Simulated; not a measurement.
# Br8PdHg2Sc2, r2SCAN: a self-consistent calculation at fixed positions

Program: an electronic-structure code (development build), plane waves with its own PAW datasets. The cell is a slab in vacuum. It was generated, and needn't be a real material.

## Input

Lengths are in Å, energies in eV and positions fractional. Keys for the starting density, mixing and convergence are left out.

```yaml
crystal:
  lattice:
    - [6.70321, 0.0, 0.0]
    - [2.987897, 9.04952, 0.0]
    - [0.0, 0.0, 22.33164561]
  atoms:
    - { symbol: Br, position: [0.213302, 0.81127, 0.6050591] }
    - { symbol: Br, position: [0.090047, 0.297833, 0.38750925] }
    - { symbol: Pd, position: [0.357831, 0.079337, 0.61937422] }
    - { symbol: Br, position: [0.472728, 0.525528, 0.45845816] }
    - { symbol: Br, position: [0.90943, 0.578507, 0.54940752] }
    - { symbol: Br, position: [0.680327, 0.942398, 0.59876888] }
    - { symbol: Br, position: [0.320596, 0.196566, 0.52599369] }
    - { symbol: Br, position: [0.673833, 0.137138, 0.38062578] }
    - { symbol: Br, position: [0.043719, 0.924943, 0.45810264] }
    - { symbol: Hg, position: [0.159709, 0.603922, 0.4010072] }
    - { symbol: Hg, position: [0.219672, 0.460325, 0.60006299] }
    - { symbol: Sc, position: [0.546364, 0.856662, 0.47345523] }
    - { symbol: Sc, position: [0.814696, 0.225849, 0.52577267] }
kpoints:
  mp_grid: { grid: [3, 2, 1], shift: [0.0, 0.5, 0.0] }
magnetization:
  spin_polarized: false
scf:
  occupations: { method: fermi_dirac }
  lower_state_search: "off"
hamiltonian:
  pseudopotentials: { kind: paw }
  xc: r2scan
efield:
  axis: 3
  dipole_correction: true
basis:
  ecutwfc: 500
```

## Result

- Free energy: -61265.9443 eV per cell, -4712.7649 eV per atom (its zero depends on the PAW datasets)
- Energy extrapolated to zero smearing: -61265.7301 eV per cell
- Valence electrons: 136
- k-points at the start of the run: 3
- Spin: not polarised

Electrons near each atom are the smooth valence density's integral over a sphere (radii in Å: Br 1.40, Pd 1.40, Hg 1.40, Sc 1.40). The spheres may overlap, only waves up to 11 Å⁻¹ are summed, and the values aren't ionic charges.

| Atom | Electrons |
|---|---|
| Br 1 | 5.98 |
| Br 2 | 5.92 |
| Pd 3 | 17.39 |
| Br 4 | 6.15 |
| Br 5 | 6.20 |
| Br 6 | 6.26 |
| Br 7 | 6.15 |
| Br 8 | 5.93 |
| Br 9 | 5.99 |
| Hg 10 | 18.53 |
| Hg 11 | 18.62 |
| Sc 12 | 8.97 |
| Sc 13 | 8.98 |

Long-wave Fourier components of the smooth valence density, as its integral over the cell times exp(-iG·r), in electrons:

| h k l | d, Å | Re | Im |
|---|---|---|---|
| 0 0 1 | 22.332 | -114 | 10.9 |
| 0 0 2 | 11.166 | 60.8 | -16.1 |
| 0 1 0 | 9.050 | -4.04 | -5.27 |
| 0 1 1 | 8.387 | 10.1 | 12.7 |
| 0 1 -1 | 8.387 | -2.30 | -5.99 |
| 0 0 3 | 7.444 | -1.52 | 13.3 |
| 0 1 2 | 7.030 | -14.4 | -12.2 |
| 0 1 -2 | 7.030 | 8.98 | 13.8 |
| 1 0 0 | 6.365 | 1.18 | -37.2 |
| 1 1 0 | 6.201 | -20.0 | 26.1 |
| 1 0 1 | 6.121 | 9.39 | 18.6 |
| 1 0 -1 | 6.121 | -11.4 | 37.4 |
| 1 1 1 | 5.975 | 19.1 | -35.8 |
| 1 1 -1 | 5.975 | 10.5 | -4.53 |

This state isn't known to be the ground state.
